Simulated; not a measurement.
# TiP, r2SCAN +U with spin-orbit coupling: a self-consistent calculation at fixed positions

Program: an electronic-structure code (development build), plane waves with its own PAW datasets. The cell is a known structure type with other elements put in, at an estimated volume, with no exact symmetry. It was generated, and needn't be a real material.

## Input

Lengths are in Å, energies in eV and positions fractional. Keys for the starting density, mixing and convergence are left out.

```yaml
crystal:
  lattice:
    - [0.0, 2.59688984, 2.59688984]
    - [2.59688984, 0.0, 2.59688984]
    - [2.59688984, 2.59688984, 0.0]
  atoms:
    - { symbol: Ti, position: [0.013722701, 0.995696795, 0.976310202] }
    - { symbol: P, position: [0.490232317, 0.493980626, 0.495228982] }
kpoints:
  mp_grid: { grid: [6, 6, 6], shift: [0.0, 0.0, 0.0] }
magnetization:
  noncollinear: true
  spin_orbit: true
scf:
  occupations: { method: fermi_dirac, width: 0.0555 }
hamiltonian:
  pseudopotentials: { kind: paw_fr }
  xc: r2scan
  hubbard:
    projectors: all-electron-ortho-atomic
    sites: [{ species: Ti, l: d, u_eff: 5.9 }]
basis:
  ecutwfc: 500
```

## Result

- Free energy: -3259.2824 eV per cell, -1629.6412 eV per atom (its zero depends on the PAW datasets)
- Energy extrapolated to zero smearing: -3259.2784 eV per cell
- Valence electrons: 17
- k-points at the start of the run: 112
- Spin: spinor wavefunctions, with every site's spin moment under 0.01 μB

Electrons near each atom are the smooth valence density's integral over a sphere (radii in Å: Ti 1.40, P 1.39). The spheres may overlap, only waves up to 11 Å⁻¹ are summed, and the values aren't ionic charges.

| Atom | Electrons |
|---|---|
| Ti 1 | 10.72 |
| P 2 | 4.81 |

Eigenvalues of the Hubbard occupation matrices (spin and orbital together):

- Ti 1 3d: 0.07 0.07 0.08 0.08 0.17 0.17 0.28 0.28 0.68 0.68

Long-wave Fourier components of the smooth valence density, as its integral over the cell times exp(-iG·r), in electrons:

| h k l | d, Å | Re | Im |
|---|---|---|---|
| 0 0 1 | 2.999 | 5.25 | 1.03 |
| 0 1 0 | 2.999 | 5.31 | 0.12 |
| 1 0 0 | 2.999 | 5.31 | -0.76 |
| 1 1 1 | 2.999 | 5.31 | 0.40 |
| 0 1 1 | 2.597 | 7.52 | 1.20 |
| 1 0 1 | 2.597 | 7.61 | 0.51 |
| 1 1 0 | 2.597 | 7.60 | -0.25 |
| 0 1 -1 | 1.836 | 4.32 | -0.52 |
| 1 0 -1 | 1.836 | 4.26 | -0.99 |
| 1 1 2 | 1.836 | 4.24 | 1.02 |
| 1 2 1 | 1.836 | 4.32 | 0.51 |
| 1 -1 0 | 1.836 | 4.33 | -0.48 |
| 2 1 1 | 1.836 | 4.37 | 0.04 |
| 0 1 2 | 1.566 | 3.30 | 1.07 |

A later search on this cell and these settings reached a state 628 meV per atom lower, so the state above isn't the ground state.
